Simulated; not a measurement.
# LuS, PBE: a self-consistent calculation at fixed positions

Program: an electronic-structure code (development build), plane waves with its own PAW datasets. The cell is a known structure type with other elements put in, then strained and with its atoms displaced. It was generated, and needn't be a real material.

## Input

Lengths are in Å, energies in eV and positions fractional. Keys for the starting density, mixing and convergence are left out.

```yaml
crystal:
  lattice:
    - [0.002843, 2.874081, 2.866437]
    - [2.870859, 0.004062, 2.865218]
    - [2.869611, 2.871615, 0.005309]
  atoms:
    - { symbol: Lu, position: [0.035148, 0.066318, 0.967655] }
    - { symbol: S, position: [0.528153, 0.484299, 0.541858] }
kpoints:
  mp_grid: { grid: [5, 5, 5], shift: [0.0, 0.5, 0.0] }
magnetization:
  spin_polarized: false
scf:
  occupations: { method: fermi_dirac }
  lower_state_search: "off"
hamiltonian:
  pseudopotentials: { kind: paw }
  xc: pbe
basis:
  ecutwfc: 420
```

## Result

- Free energy: -15637.6119 eV per cell, -7818.8059 eV per atom (its zero depends on the PAW datasets)
- Energy extrapolated to zero smearing: -15637.5941 eV per cell
- Valence electrons: 31
- k-points at the start of the run: 63
- Spin: not polarised

Electrons near each atom are the smooth valence density's integral over a sphere (radii in Å: Lu 1.40, S 1.32). The spheres may overlap, only waves up to 11 Å⁻¹ are summed, and the values aren't ionic charges.

| Atom | Electrons |
|---|---|
| Lu 1 | 22.82 |
| S 2 | 5.40 |

Long-wave Fourier components of the smooth valence density, as the integral over the cell of the density times exp(-iG·r), in electrons:

| h k l | d, Å | Re | Im |
|---|---|---|---|
| 1 1 1 | 3.316 | 13.5 | -6.59 |
| 1 0 0 | 3.312 | 14.6 | -3.42 |
| 0 1 0 | 3.310 | 13.5 | -7.69 |
| 0 0 1 | 3.308 | 14.7 | 4.51 |
| 1 0 1 | 2.871 | 18.9 | -1.31 |
| 0 1 1 | 2.869 | 18.7 | -3.94 |
| 1 1 0 | 2.863 | 15.8 | -10.1 |
| 1 1 2 | 2.030 | 13.1 | -3.42 |
| 2 1 1 | 2.030 | 10.8 | -8.18 |
| 1 -1 0 | 2.029 | 13.3 | 2.24 |
| 1 2 1 | 2.028 | 9.24 | -9.78 |
| 1 0 -1 | 2.025 | 12.4 | -5.15 |
| 0 1 -1 | 2.025 | 11.2 | -7.07 |
| 2 1 2 | 1.732 | 9.36 | -4.51 |

This state isn't known to be the ground state.
